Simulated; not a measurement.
# Ir4Cm2, r2SCAN: a self-consistent calculation at fixed positions

Program: an electronic-structure code (development build), plane waves with its own PAW datasets. The cell is a known structure type with other elements put in, at an estimated volume. It was generated, and needn't be a real material.

## Input

Lengths are in Å, energies in eV and positions fractional. Keys for the starting density, mixing and convergence are left out.

```yaml
crystal:
  lattice:
    - [0.0, 3.77689, 3.77689]
    - [3.77689, 0.0, 3.77689]
    - [3.77689, 3.77689, 0.0]
  atoms:
    - { symbol: Ir, position: [0.625, 0.625, 0.625] }
    - { symbol: Ir, position: [0.125, 0.625, 0.625] }
    - { symbol: Ir, position: [0.625, 0.625, 0.125] }
    - { symbol: Ir, position: [0.625, 0.125, 0.625] }
    - { symbol: Cm, position: [0.0, 0.0, 0.0] }
    - { symbol: Cm, position: [0.25, 0.25, 0.25] }
kpoints:
  mp_grid: { grid: [4, 4, 4], shift: [0.0, 0.0, 0.0] }
magnetization:
  spin_polarized: false
scf:
  occupations: { method: fermi_dirac }
  lower_state_search: standard
hamiltonian:
  pseudopotentials: { kind: paw }
  xc: r2scan
basis:
  ecutwfc: 500
```

## Result

- Free energy: -80187.6091 eV per cell, -13364.6015 eV per atom (its zero depends on the PAW datasets)
- Energy extrapolated to zero smearing: -80187.4317 eV per cell
- Valence electrons: 104
- k-points at the start of the run: 36 (the crystal's symmetry wasn't imposed)
- Spin: not polarised

Electrons near each atom are the smooth valence density's integral over a sphere (radii in Å: Ir 1.40, Cm 1.40). The spheres may overlap, only waves up to 11 Å⁻¹ are summed, and the values aren't ionic charges.

| Atom | Electrons |
|---|---|
| Ir 1 | 16.17 |
| Ir 2 | 16.17 |
| Ir 3 | 16.17 |
| Ir 4 | 16.17 |
| Cm 5 | 15.55 |
| Cm 6 | 15.55 |

Long-wave Fourier components of the smooth valence density, as its integral over the cell times exp(-iG·r), in electrons:

| h k l | d, Å | Re | Im |
|---|---|---|---|
| 0 0 1 | 4.361 | -5.51 | 5.51 |
| 0 1 0 | 4.361 | -5.51 | 5.51 |
| 1 0 0 | 4.361 | -5.51 | 5.51 |
| 1 1 1 | 4.361 | -5.51 | -5.51 |
| 0 1 -1 | 2.671 | 16.7 | 0.00 |
| 1 0 -1 | 2.671 | 16.7 | 0.00 |
| 1 1 2 | 2.671 | 16.7 | 0.00 |
| 1 2 1 | 2.671 | 16.7 | 0.00 |
| 1 -1 0 | 2.671 | 16.7 | 0.00 |
| 2 1 1 | 2.671 | 16.7 | 0.00 |
| 0 1 2 | 2.278 | 16.8 | 16.8 |
| 0 2 1 | 2.278 | 16.8 | 16.8 |
| 1 0 2 | 2.278 | 16.8 | 16.8 |
| 1 1 -1 | 2.278 | 16.8 | -16.8 |

This state isn't known to be the ground state.
